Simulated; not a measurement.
# Mo2H8K4, r2SCAN: a self-consistent calculation at fixed positions

Program: an electronic-structure code (development build), plane waves with its own PAW datasets. The cell is a known structure type with other elements put in, at an estimated volume. It was generated, and needn't be a real material.

## Input

Lengths are in Å, energies in eV and positions fractional. Keys for the starting density, mixing and convergence are left out.

```yaml
crystal:
  lattice:
    - [5.647321, 0.0, 0.0]
    - [0.0, 5.647321, 0.0]
    - [0.0, 0.0, 8.233051]
  atoms:
    - { symbol: Mo, position: [0.0, 0.0, 0.0] }
    - { symbol: Mo, position: [0.5, 0.5, 0.5] }
    - { symbol: H, position: [0.2023, 0.2023, 0.0] }
    - { symbol: H, position: [0.2977, 0.7023, 0.5] }
    - { symbol: H, position: [0.7977, 0.7977, 0.0] }
    - { symbol: H, position: [0.7023, 0.2977, 0.5] }
    - { symbol: H, position: [0.0, 0.0, 0.1971] }
    - { symbol: H, position: [0.5, 0.5, 0.6971] }
    - { symbol: H, position: [0.5, 0.5, 0.3029] }
    - { symbol: H, position: [0.0, 0.0, 0.8029] }
    - { symbol: K, position: [0.0, 0.5, 0.25] }
    - { symbol: K, position: [0.0, 0.5, 0.75] }
    - { symbol: K, position: [0.5, 0.0, 0.25] }
    - { symbol: K, position: [0.5, 0.0, 0.75] }
kpoints:
  mp_grid: { grid: [3, 3, 3], shift: [0.5, 0.5, 0.0] }
magnetization:
  spin_polarized: false
scf:
  occupations: { method: fermi_dirac }
  lower_state_search: "off"
hamiltonian:
  pseudopotentials: { kind: paw }
  xc: r2scan
basis:
  ecutwfc: 500
```

## Result

- Free energy: -16223.2373 eV per cell, -1158.8027 eV per atom (its zero depends on the PAW datasets)
- Energy extrapolated to zero smearing: -16222.9549 eV per cell
- Valence electrons: 72
- k-points at the start of the run: 6
- Spin: not polarised

Electrons near each atom are the smooth valence density's integral over a sphere (radii in Å: Mo 1.40, H 0.66, K 1.40). The spheres may overlap, only waves up to 11 Å⁻¹ are summed, and the values aren't ionic charges.

| Atom | Electrons |
|---|---|
| Mo 1 | 12.92 |
| Mo 2 | 12.92 |
| H 3 | 0.77 |
| H 4 | 0.77 |
| H 5 | 0.77 |
| H 6 | 0.77 |
| H 7 | 0.77 |
| H 8 | 0.77 |
| H 9 | 0.77 |
| H 10 | 0.77 |
| K 11 | 7.85 |
| K 12 | 7.85 |
| K 13 | 7.85 |
| K 14 | 7.85 |

Long-wave Fourier components of the smooth valence density, as its integral over the cell times exp(-iG·r), in electrons:

| h k l | d, Å | Re | Im |
|---|---|---|---|
| 0 1 1 | 4.657 | 23.5 | 0.00 |
| 0 1 -1 | 4.657 | 23.5 | 0.00 |
| 1 0 1 | 4.657 | 23.5 | 0.00 |
| 1 0 -1 | 4.657 | 23.5 | 0.00 |
| 0 0 2 | 4.117 | -4.89 | 0.00 |
| 1 1 0 | 3.993 | -1.38 | 0.00 |
| 1 -1 0 | 3.993 | -1.38 | 0.00 |
| 1 1 1 | 3.593 | -3.40 | 0.00 |
| 1 1 -1 | 3.593 | -3.40 | 0.00 |
| 1 -1 1 | 3.593 | 3.40 | 0.00 |
| 1 -1 -1 | 3.593 | 3.40 | 0.00 |
| 1 1 2 | 2.866 | 31.7 | 0.00 |
| 1 1 -2 | 2.866 | 31.7 | 0.00 |
| 1 -1 2 | 2.866 | 31.7 | 0.00 |

This state isn't known to be the ground state.
